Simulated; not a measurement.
# B2F6, B3LYP: a self-consistent calculation at fixed positions

Program: an electronic-structure code (development build), plane waves with its own PAW datasets. The cell is a known structure type with other elements put in, then strained and with its atoms displaced. It was generated, and needn't be a real material.

## Input

Lengths are in Å, energies in eV and positions fractional. Keys for the starting density, mixing and convergence are left out.

```yaml
crystal:
  lattice:
    - [4.755919, 0.027087, 0.021456]
    - [-2.354502, 4.022294, -0.058746]
    - [-2.351604, 1.283834, 3.971861]
  atoms:
    - { symbol: B, position: [0.013666, 0.004159, 0.041873] }
    - { symbol: B, position: [0.465134, 0.49745, 0.492417] }
    - { symbol: F, position: [0.140601, 0.621296, 0.258339] }
    - { symbol: F, position: [0.371294, 0.254102, 0.273519] }
    - { symbol: F, position: [0.743746, 0.833772, 0.257161] }
    - { symbol: F, position: [0.868145, 0.354628, 0.744385] }
    - { symbol: F, position: [0.667656, 0.767075, 0.771897] }
    - { symbol: F, position: [0.23324, 0.167925, 0.715579] }
kpoints:
  mp_grid: { grid: [3, 3, 3], shift: [0, 0, 0] }
magnetization:
  spin_polarized: false
scf:
  occupations: { method: fermi_dirac }
hamiltonian:
  pseudopotentials: { kind: paw }
  xc: b3lyp
basis:
  ecutwfc: 420
```

## Result

The hybrid ran on the mesh above. Its free energy and density were then corrected to a 5×5×5 mesh, by adding the change that a BLYP run showed between the two meshes.

- Free energy: -5175.7900 eV per cell, -646.9737 eV per atom (its zero depends on the PAW datasets)
- Valence electrons: 48
- k-points at the start of the run: 14
- Spin: not polarised

Electrons near each atom are the smooth valence density's integral over a sphere (radii in Å: B 1.15, F 0.96). The spheres may overlap, only waves up to 11 Å⁻¹ are summed, and the values aren't ionic charges.

| Atom | Electrons |
|---|---|
| B 1 | 2.54 |
| B 2 | 2.91 |
| F 3 | 6.74 |
| F 4 | 6.75 |
| F 5 | 6.74 |
| F 6 | 6.70 |
| F 7 | 6.72 |
| F 8 | 6.74 |

Long-wave Fourier components of the smooth valence density, as its integral over the cell times exp(-iG·r), in electrons:

| h k l | d, Å | Re | Im |
|---|---|---|---|
| 0 0 1 | 3.998 | -2.23 | -0.38 |
| 1 0 0 | 3.890 | 1.20 | 0.36 |
| 0 1 0 | 3.852 | -1.58 | -0.77 |
| 1 -1 -1 | 3.836 | 0.78 | 0.77 |
| 1 -1 0 | 3.403 | 9.71 | 1.72 |
| 1 0 -1 | 3.401 | 8.24 | 0.61 |
| 0 1 1 | 3.311 | 8.67 | 3.46 |
| 0 1 -1 | 2.435 | -5.07 | 1.09 |
| 1 0 1 | 2.419 | -4.54 | 3.76 |
| 1 -1 -2 | 2.392 | -3.73 | -1.49 |
| 2 -1 -1 | 2.378 | -11.3 | 0.65 |
| 1 1 0 | 2.353 | -13.3 | 1.11 |
| 1 -2 -1 | 2.330 | -8.95 | 0.32 |
| 1 -1 1 | 2.086 | -1.78 | 1.23 |

This state isn't known to be the ground state.
